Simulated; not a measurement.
# Cu2Mg2O6, r2SCAN: a self-consistent calculation at fixed positions

Program: an electronic-structure code (development build), plane waves with its own PAW datasets. The cell is a known structure type with other elements put in, at an estimated volume. It was generated, and needn't be a real material.

## Input

Lengths are in Å, energies in eV and positions fractional. Keys for the starting density, mixing and convergence are left out.

```yaml
crystal:
  lattice:
    - [5.26734987, 0.0, 0.0]
    - [2.63367493, -4.98661034, 0.0]
    - [0.0, 0.0, -5.21558201]
  atoms:
    - { symbol: Cu, position: [0.3263, 0.3474, 0.0] }
    - { symbol: Cu, position: [0.6737, 0.6526, 0.0] }
    - { symbol: Mg, position: [0.1887, 0.6226, 0.5] }
    - { symbol: Mg, position: [0.8113, 0.3774, 0.5] }
    - { symbol: O, position: [0.5, 0.5, 0.752] }
    - { symbol: O, position: [0.0, 0.5, 0.248] }
    - { symbol: O, position: [0.5, 0.5, 0.248] }
    - { symbol: O, position: [0.0, 0.5, 0.752] }
    - { symbol: O, position: [0.0, 0.0, 0.5] }
    - { symbol: O, position: [0.5, 0.0, 0.0] }
kpoints:
  mp_grid: { grid: [4, 4, 4], shift: [0.0, 0.0, 0.0] }
magnetization:
  spin_polarized: false
scf:
  occupations: { method: fermi_dirac }
  lower_state_search: "off"
hamiltonian:
  pseudopotentials: { kind: paw }
  xc: r2scan
basis:
  ecutwfc: 500
```

## Result

- Free energy: -20520.1821 eV per cell, -2052.0182 eV per atom (its zero depends on the PAW datasets)
- Energy extrapolated to zero smearing: -20519.9577 eV per cell
- Valence electrons: 94
- k-points at the start of the run: 21
- Spin: not polarised

Electrons near each atom are the smooth valence density's integral over a sphere (radii in Å: Cu 1.40, Mg 1.40, O 0.95). The spheres may overlap, only waves up to 11 Å⁻¹ are summed, and the values aren't ionic charges.

| Atom | Electrons |
|---|---|
| Cu 1 | 19.36 |
| Cu 2 | 19.36 |
| Mg 3 | 10.34 |
| Mg 4 | 10.34 |
| O 5 | 5.67 |
| O 6 | 5.67 |
| O 7 | 5.67 |
| O 8 | 5.67 |
| O 9 | 5.54 |
| O 10 | 5.65 |

Long-wave Fourier components of the smooth valence density, as its integral over the cell times exp(-iG·r), in electrons:

| h k l | d, Å | Re | Im |
|---|---|---|---|
| 0 0 1 | 5.216 | 17.0 | 0.00 |
| 0 1 0 | 4.987 | -42.2 | 0.00 |
| 1 1 0 | 4.658 | -8.85 | 0.00 |
| 1 0 0 | 4.658 | -8.85 | 0.00 |
| 0 1 1 | 3.604 | -7.00 | 0.00 |
| 0 1 -1 | 3.604 | -7.00 | 0.00 |
| 1 1 1 | 3.474 | -29.4 | 0.00 |
| 1 1 -1 | 3.474 | -29.4 | 0.00 |
| 1 0 1 | 3.474 | -29.4 | 0.00 |
| 1 0 -1 | 3.474 | -29.4 | 0.00 |
| 1 2 0 | 2.811 | 14.8 | 0.00 |
| 1 -1 0 | 2.811 | 14.8 | 0.00 |
| 2 1 0 | 2.634 | 32.0 | 0.00 |
| 0 0 2 | 2.608 | 31.9 | 0.00 |

This state isn't known to be the ground state.
